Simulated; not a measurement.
# FeO3La, HSE06: a self-consistent calculation at fixed positions

Program: an electronic-structure code (development build), plane waves with its own PAW datasets. The cell is strained, with displaced atoms. It was generated, and needn't be a real material.

## Input

Lengths are in Å, energies in eV and positions fractional. Keys for the starting density, mixing and convergence are left out.

```yaml
crystal:
  lattice:
    - [3.776777, 0.11922, -0.07192]
    - [0.11922, 4.043666, 0.089704]
    - [-0.07192, 0.089704, 3.942843]
  atoms:
    - { symbol: Fe, position: [0.521642, 0.497251, 0.504862], spin: 4.0 }
    - { symbol: O, position: [0.482354, 0.478864, 0.949102] }
    - { symbol: O, position: [0.95432, 0.474591, 0.509223] }
    - { symbol: O, position: [0.506684, 0.021808, 0.390409] }
    - { symbol: La, position: [0.082879, 0.974699, 0.00443] }
kpoints:
  mp_grid: { grid: [5, 5, 5], shift: [0, 0, 0] }
magnetization:
  spin_polarized: true
scf:
  occupations: { method: cold, width: 0.1545 }
hamiltonian:
  pseudopotentials: { kind: paw }
  xc: hse06
basis:
  ecutwfc: 420
```

## Result

- Free energy: -12438.7688 eV per cell, -2487.7538 eV per atom (its zero depends on the PAW datasets)
- Energy extrapolated to zero smearing: -12438.7688 eV per cell
- Valence electrons: 45
- k-points at the start of the run: 63
- Spin: collinear
- Total spin moment of the cell: about 5.0 μB

Electrons near each atom are the smooth valence density's integral over a sphere (radii in Å: Fe 1.40, O 0.95, La 1.40). The spheres may overlap, only waves up to 11 Å⁻¹ are summed, and the values aren't ionic charges. The spin moments are the program's own, from other spheres that don't overlap.

| Atom | Electrons | Spin moment, μB |
|---|---|---|
| Fe 1 | 17.07 | 3.52 |
| O 2 | 5.82 | 0.22 |
| O 3 | 5.89 | 0.26 |
| O 4 | 5.78 | 0.18 |
| La 5 | 8.19 | 0.01 |

Long-wave Fourier components of the smooth valence density, as its integral over the cell times exp(-iG·r), in electrons:

| h k l | d, Å | Re | Im |
|---|---|---|---|
| 0 1 0 | 4.035 | -12.1 | -1.53 |
| 0 0 1 | 3.938 | -11.1 | -1.16 |
| 1 0 0 | 3.769 | -12.8 | 0.03 |
| 0 1 1 | 2.886 | 11.3 | -3.54 |
| 1 1 0 | 2.844 | 10.1 | -2.67 |
| 1 0 -1 | 2.778 | 8.60 | -6.27 |
| 0 1 -1 | 2.754 | 11.1 | 6.09 |
| 1 -1 0 | 2.673 | 8.68 | -4.65 |
| 1 0 1 | 2.671 | 8.50 | -3.61 |
| 1 1 1 | 2.309 | 2.47 | 5.75 |
| 1 1 -1 | 2.302 | 2.01 | -1.22 |
| 1 -1 -1 | 2.274 | 2.43 | -2.76 |
| 1 -1 1 | 2.153 | 1.58 | 4.10 |
| 0 2 0 | 2.017 | 18.8 | 1.68 |

This state isn't known to be the ground state. A hybrid can settle in a wrong state on a partly filled d or f shell, so these values are doubtful.
